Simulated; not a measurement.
# O4Al2Rb2, PBE: a self-consistent calculation at fixed positions

Program: an electronic-structure code (development build), plane waves with its own PAW datasets. The cell matches entry 1541490 of the Crystallography Open Database, at 0.997 times its volume per atom.

## Input

Lengths are in Å, energies in eV and positions fractional. Keys for the starting density, mixing and convergence are left out.

```yaml
crystal:
  lattice:
    - [0.0, 3.951103, 3.951103]
    - [3.951103, 0.0, 3.951103]
    - [3.951103, 3.951103, 0.0]
  atoms:
    - { symbol: O, position: [0.125, 0.125, 0.125] }
    - { symbol: O, position: [0.625, 0.125, 0.125] }
    - { symbol: O, position: [0.125, 0.125, 0.625] }
    - { symbol: O, position: [0.125, 0.625, 0.125] }
    - { symbol: Al, position: [0.0, 0.0, 0.0] }
    - { symbol: Al, position: [0.25, 0.25, 0.25] }
    - { symbol: Rb, position: [0.5, 0.5, 0.5] }
    - { symbol: Rb, position: [0.75, 0.75, 0.75] }
kpoints:
  mp_grid: { grid: [4, 4, 4], shift: [0.0, 0.0, 0.0] }
magnetization:
  spin_polarized: false
scf:
  occupations: { method: fermi_dirac, width: 0.1175 }
  lower_state_search: "off"
hamiltonian:
  pseudopotentials: { kind: paw }
  xc: pbe
basis:
  ecutwfc: 420
```

## Result

- Free energy: -9889.2579 eV per cell, -1236.1572 eV per atom (its zero depends on the PAW datasets)
- Energy extrapolated to zero smearing: -9889.2579 eV per cell
- Valence electrons: 48
- k-points at the start of the run: 8
- Spin: not polarised

Electrons near each atom are the smooth valence density's integral over a sphere (radii in Å: O 0.95, Al 1.40, Rb 1.40). The spheres may overlap, only waves up to 11 Å⁻¹ are summed, and the values aren't ionic charges.

| Atom | Electrons |
|---|---|
| O 1 | 5.86 |
| O 2 | 5.86 |
| O 3 | 5.86 |
| O 4 | 5.86 |
| Al 5 | 5.15 |
| Al 6 | 5.15 |
| Rb 7 | 7.47 |
| Rb 8 | 7.47 |

Long-wave Fourier components of the smooth valence density, as its integral over the cell times exp(-iG·r), in electrons:

| h k l | d, Å | Re | Im |
|---|---|---|---|
| 0 0 1 | 4.562 | 3.03 | -3.03 |
| 0 1 0 | 4.562 | 3.03 | -3.03 |
| 1 0 0 | 4.562 | 3.03 | -3.03 |
| 1 1 1 | 4.562 | 3.03 | 3.03 |
| 0 1 -1 | 2.794 | 8.12 | 0.00 |
| 1 0 -1 | 2.794 | 8.12 | 0.00 |
| 1 1 2 | 2.794 | 8.12 | 0.00 |
| 1 2 1 | 2.794 | 8.12 | 0.00 |
| 1 -1 0 | 2.794 | 8.12 | 0.00 |
| 2 1 1 | 2.794 | 8.12 | 0.00 |
| 0 1 2 | 2.383 | -8.17 | -8.17 |
| 0 2 1 | 2.383 | -8.17 | -8.17 |
| 1 0 2 | 2.383 | -8.17 | -8.17 |
| 1 1 -1 | 2.383 | -8.17 | 8.17 |

This state isn't known to be the ground state.
